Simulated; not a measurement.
# In3Rh3Dy3, LDA: a self-consistent calculation at fixed positions

Program: an electronic-structure code (development build), plane waves with its own PAW datasets. The cell is strained, with displaced atoms. It was generated, and needn't be a real material.

## Input

Lengths are in Å, energies in eV and positions fractional. Keys for the starting density, mixing and convergence are left out.

```yaml
crystal:
  lattice:
    - [7.496214, 0.00476, 0.024036]
    - [-3.743984, 6.551902, -0.007077]
    - [0.012488, 0.002964, 3.940375]
  atoms:
    - { symbol: In, position: [0.25853, 0.997152, 0.979787] }
    - { symbol: In, position: [0.762878, 0.769764, 0.045766] }
    - { symbol: In, position: [0.977913, 0.206376, 0.008587] }
    - { symbol: Rh, position: [0.011692, 0.015619, 0.514276] }
    - { symbol: Rh, position: [0.34712, 0.664962, 0.016373] }
    - { symbol: Rh, position: [0.675432, 0.322508, 0.994203] }
    - { symbol: Dy, position: [0.581238, 0.009897, 0.507413] }
    - { symbol: Dy, position: [0.402932, 0.434354, 0.530878] }
    - { symbol: Dy, position: [0.969793, 0.548412, 0.496675] }
kpoints:
  mp_grid: { grid: [3, 3, 5], shift: [0.0, 0.5, 0.0] }
magnetization:
  spin_polarized: false
scf:
  occupations: { method: fermi_dirac }
  lower_state_search: "off"
hamiltonian:
  pseudopotentials: { kind: paw }
  xc: lda
basis:
  ecutwfc: 420
```

## Result

- Free energy: -66374.9718 eV per cell, -7374.9969 eV per atom (its zero depends on the PAW datasets)
- Energy extrapolated to zero smearing: -66373.8051 eV per cell
- Valence electrons: 150
- k-points at the start of the run: 23
- Spin: not polarised

Electrons near each atom are the smooth valence density's integral over a sphere (radii in Å: In 1.40, Rh 1.40, Dy 1.40). The spheres may overlap, only waves up to 11 Å⁻¹ are summed, and the values aren't ionic charges.

| Atom | Electrons |
|---|---|
| In 1 | 11.62 |
| In 2 | 11.64 |
| In 3 | 11.79 |
| Rh 4 | 16.47 |
| Rh 5 | 16.23 |
| Rh 6 | 16.27 |
| Dy 7 | 17.98 |
| Dy 8 | 17.95 |
| Dy 9 | 17.93 |

Long-wave Fourier components of the smooth valence density, as its integral over the cell times exp(-iG·r), in electrons:

| h k l | d, Å | Re | Im |
|---|---|---|---|
| 0 1 0 | 6.554 | 1.08 | -4.46 |
| 1 0 0 | 6.511 | -1.49 | 3.41 |
| 1 -1 0 | 6.504 | -2.43 | 5.31 |
| 0 0 1 | 3.940 | -4.24 | 1.62 |
| 1 1 0 | 3.777 | 13.0 | 3.60 |
| 1 -2 0 | 3.773 | 12.3 | 2.53 |
| 2 -1 0 | 3.748 | 15.8 | -17.7 |
| 1 0 1 | 3.381 | -2.39 | -1.07 |
| 0 1 1 | 3.379 | 4.96 | 3.50 |
| 1 -1 1 | 3.377 | -1.91 | 0.32 |
| 0 1 -1 | 3.375 | -4.28 | 2.26 |
| 1 -1 -1 | 3.363 | -6.08 | -1.81 |
| 1 0 -1 | 3.362 | -9.24 | 3.21 |
| 0 2 0 | 3.277 | 25.5 | -4.71 |

This state isn't known to be the ground state.
